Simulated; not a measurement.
# Pt2DySi2, a composed functional: a self-consistent calculation at fixed positions

Program: an electronic-structure code (development build), plane waves with its own PAW datasets. The cell is strained, with displaced atoms. It was generated, and needn't be a real material.

## Input

Lengths are in Å, energies in eV and positions fractional. Keys for the starting density, mixing and convergence are left out.

```yaml
crystal:
  lattice:
    - [0.031786, 4.173281, 0.018659]
    - [4.14298, 0.031786, -0.025172]
    - [2.11712, 2.08049, -4.840255]
  atoms:
    - { symbol: Pt, position: [0.747075, 0.238482, 0.499116] }
    - { symbol: Pt, position: [0.269095, 0.76894, 0.494514] }
    - { symbol: Dy, position: [0.993514, 0.993537, 0.005058] }
    - { symbol: Si, position: [0.40054, 0.390109, 0.246524] }
    - { symbol: Si, position: [0.627869, 0.631972, 0.758524] }
kpoints:
  mp_grid: { grid: [5, 5, 4], shift: [0.5, 0.5, 0.5] }
magnetization:
  spin_polarized: false
scf:
  occupations: { method: fermi_dirac, width: 0.1174 }
  lower_state_search: "off"
hamiltonian:
  pseudopotentials: { kind: paw }
  xc: { exchange: { b88: 0.15, pbe: 0.85 }, correlation: pbe }
basis:
  ecutwfc: 420
```

## Result

- Free energy: -36941.9043 eV per cell, -7388.3809 eV per atom (its zero depends on the PAW datasets)
- Energy extrapolated to zero smearing: -36941.4067 eV per cell
- Valence electrons: 64
- k-points at the start of the run: 50
- Spin: not polarised

Electrons near each atom are the smooth valence density's integral over a sphere (radii in Å: Pt 1.40, Dy 1.40, Si 1.40). The spheres may overlap, only waves up to 11 Å⁻¹ are summed, and the values aren't ionic charges.

| Atom | Electrons |
|---|---|
| Pt 1 | 17.34 |
| Pt 2 | 17.32 |
| Dy 3 | 17.92 |
| Si 4 | 4.04 |
| Si 5 | 3.94 |

Long-wave Fourier components of the smooth valence density, as its integral over the cell times exp(-iG·r), in electrons:

| h k l | d, Å | Re | Im |
|---|---|---|---|
| 0 0 1 | 4.837 | -12.8 | -1.12 |
| 1 0 0 | 3.844 | 10.1 | 0.96 |
| 0 1 1 | 3.825 | 9.94 | 0.37 |
| 1 0 1 | 3.819 | 13.6 | 0.36 |
| 0 1 0 | 3.791 | 14.5 | 0.73 |
| 1 1 1 | 2.963 | -6.66 | 1.39 |
| 1 -1 0 | 2.917 | -6.81 | 0.55 |
| 1 0 -1 | 2.563 | 13.4 | 0.65 |
| 0 1 2 | 2.560 | 13.2 | -0.32 |
| 1 0 2 | 2.540 | 11.1 | -0.34 |
| 0 1 -1 | 2.529 | 9.75 | 0.85 |
| 1 1 2 | 2.529 | 28.9 | -0.39 |
| 1 1 0 | 2.524 | 28.8 | -0.42 |
| 1 -1 -1 | 2.515 | 29.0 | -0.50 |

This state isn't known to be the ground state.
